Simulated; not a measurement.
# Tm2Se2, PBE: a self-consistent calculation at fixed positions

Program: an electronic-structure code (development build), plane waves with its own PAW datasets. The cell matches entry 1538171 of the Crystallography Open Database, at 0.964 times its volume per atom.

## Input

Lengths are in Å, energies in eV and positions fractional. Keys for the starting density, mixing and convergence are left out.

```yaml
crystal:
  lattice:
    - [2.78579009, 2.78579009, 5.57158017]
    - [-2.78579009, 2.78579009, 0.0]
    - [2.78579009, 2.78579009, 0.0]
  atoms:
    - { symbol: Tm, position: [0.0, 0.5, 0.5] }
    - { symbol: Tm, position: [0.5, 0.0, 0.5] }
    - { symbol: Se, position: [0.0, 0.0, 0.0] }
    - { symbol: Se, position: [0.5, 0.5, 0.0] }
kpoints:
  mp_grid: { grid: [3, 5, 6], shift: [0.5, 0.0, 0.0] }
magnetization:
  spin_polarized: true
scf:
  occupations: { method: cold, width: 0.0203 }
hamiltonian:
  pseudopotentials: { kind: paw }
  xc: pbe
basis:
  ecutwfc: 420
```

## Result

- Free energy: -36768.6562 eV per cell, -9192.1641 eV per atom (its zero depends on the PAW datasets)
- Energy extrapolated to zero smearing: -36768.6562 eV per cell
- Valence electrons: 78
- k-points at the start of the run: 46 (the crystal's symmetry wasn't imposed)
- Spin: collinear
- Total spin moment of the cell: about 2.4 μB

Electrons near each atom are the smooth valence density's integral over a sphere (radii in Å: Tm 1.40, Se 1.40). The spheres may overlap, only waves up to 11 Å⁻¹ are summed, and the values aren't ionic charges. The spin moments are the program's own, from other spheres that don't overlap.

| Atom | Electrons | Spin moment, μB |
|---|---|---|
| Tm 1 | 20.95 | 1.24 |
| Tm 2 | 20.95 | 1.24 |
| Se 3 | 15.26 | 0.00 |
| Se 4 | 15.26 | 0.00 |

Long-wave Fourier components of the smooth valence density, as its integral over the cell times exp(-iG·r), in electrons:

| h k l | d, Å | Re | Im |
|---|---|---|---|
| 0 0 1 | 3.217 | -9.96 | 0.00 |
| 1 1 0 | 3.217 | -9.96 | 0.00 |
| 1 -1 0 | 3.217 | -9.96 | 0.00 |
| 2 0 1 | 3.217 | -9.96 | 0.00 |
| 1 1 1 | 2.786 | 51.0 | 0.00 |
| 1 -1 1 | 2.786 | 51.0 | 0.00 |
| 2 0 0 | 2.786 | 51.0 | 0.00 |
| 0 2 0 | 1.970 | 38.2 | 0.00 |
| 2 0 2 | 1.970 | 38.2 | 0.00 |
| 1 1 -1 | 1.970 | 38.2 | 0.00 |
| 1 -1 -1 | 1.970 | 38.2 | 0.00 |
| 3 1 1 | 1.970 | 38.2 | 0.00 |
| 3 -1 1 | 1.970 | 38.2 | 0.00 |
| 0 2 1 | 1.680 | -6.38 | 0.00 |

This state isn't known to be the ground state. An open f shell has many self-consistent states, and a run often ends in a higher one.
